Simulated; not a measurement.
# Ca2Ni2Ge2H2, PBE: a self-consistent calculation at fixed positions

Program: an electronic-structure code (development build), plane waves with its own PAW datasets. The cell matches entry 4118244 of the Crystallography Open Database, at 1.032 times its volume per atom.

## Input

Lengths are in Å, energies in eV and positions fractional. Keys for the starting density, mixing and convergence are left out.

```yaml
crystal:
  lattice:
    - [4.04544, 0.0, 0.0]
    - [0.0, 4.04544, 0.0]
    - [0.0, 0.0, 7.845786]
  atoms:
    - { symbol: Ca, position: [0.25, 0.25, 0.1507] }
    - { symbol: Ca, position: [0.75, 0.75, 0.8493] }
    - { symbol: Ni, position: [0.75, 0.25, 0.5] }
    - { symbol: Ni, position: [0.25, 0.75, 0.5] }
    - { symbol: Ge, position: [0.25, 0.25, 0.6605] }
    - { symbol: Ge, position: [0.75, 0.75, 0.3395] }
    - { symbol: H, position: [0.75, 0.25, 0.0] }
    - { symbol: H, position: [0.25, 0.75, 0.0] }
kpoints:
  mp_grid: { grid: [5, 5, 3], shift: [0.5, 0.5, 0.0] }
magnetization:
  spin_polarized: false
scf:
  occupations: { method: fermi_dirac }
  lower_state_search: "off"
hamiltonian:
  pseudopotentials: { kind: paw }
  xc: pbe
basis:
  ecutwfc: 420
```

## Result

- Free energy: -23939.0700 eV per cell, -2992.3838 eV per atom (its zero depends on the PAW datasets)
- Energy extrapolated to zero smearing: -23939.0180 eV per cell
- Valence electrons: 86
- k-points at the start of the run: 12
- Spin: not polarised

Electrons near each atom are the smooth valence density's integral over a sphere (radii in Å: Ca 1.40, Ni 1.38, Ge 1.40, H 0.66). The spheres may overlap, only waves up to 11 Å⁻¹ are summed, and the values aren't ionic charges.

| Atom | Electrons |
|---|---|
| Ca 1 | 8.44 |
| Ca 2 | 8.44 |
| Ni 3 | 17.68 |
| Ni 4 | 17.68 |
| Ge 5 | 13.11 |
| Ge 6 | 13.11 |
| H 7 | 0.65 |
| H 8 | 0.65 |

Long-wave Fourier components of the smooth valence density, as its integral over the cell times exp(-iG·r), in electrons:

| h k l | d, Å | Re | Im |
|---|---|---|---|
| 0 0 1 | 7.846 | -36.0 | 0.00 |
| 0 0 2 | 3.923 | 18.2 | 0.00 |
| 0 1 1 | 3.596 | 7.55 | 0.00 |
| 0 1 -1 | 3.596 | -7.55 | 0.00 |
| 1 0 1 | 3.596 | 7.55 | 0.00 |
| 1 0 -1 | 3.596 | -7.55 | 0.00 |
| 1 1 0 | 2.861 | -1.44 | 0.00 |
| 1 -1 0 | 2.861 | 1.44 | 0.00 |
| 0 1 2 | 2.816 | -26.8 | 0.00 |
| 0 1 -2 | 2.816 | 26.8 | 0.00 |
| 1 0 2 | 2.816 | -26.8 | 0.00 |
| 1 0 -2 | 2.816 | 26.8 | 0.00 |
| 1 1 1 | 2.688 | -20.6 | 0.00 |
| 1 1 -1 | 2.688 | -20.6 | 0.00 |

This state isn't known to be the ground state.
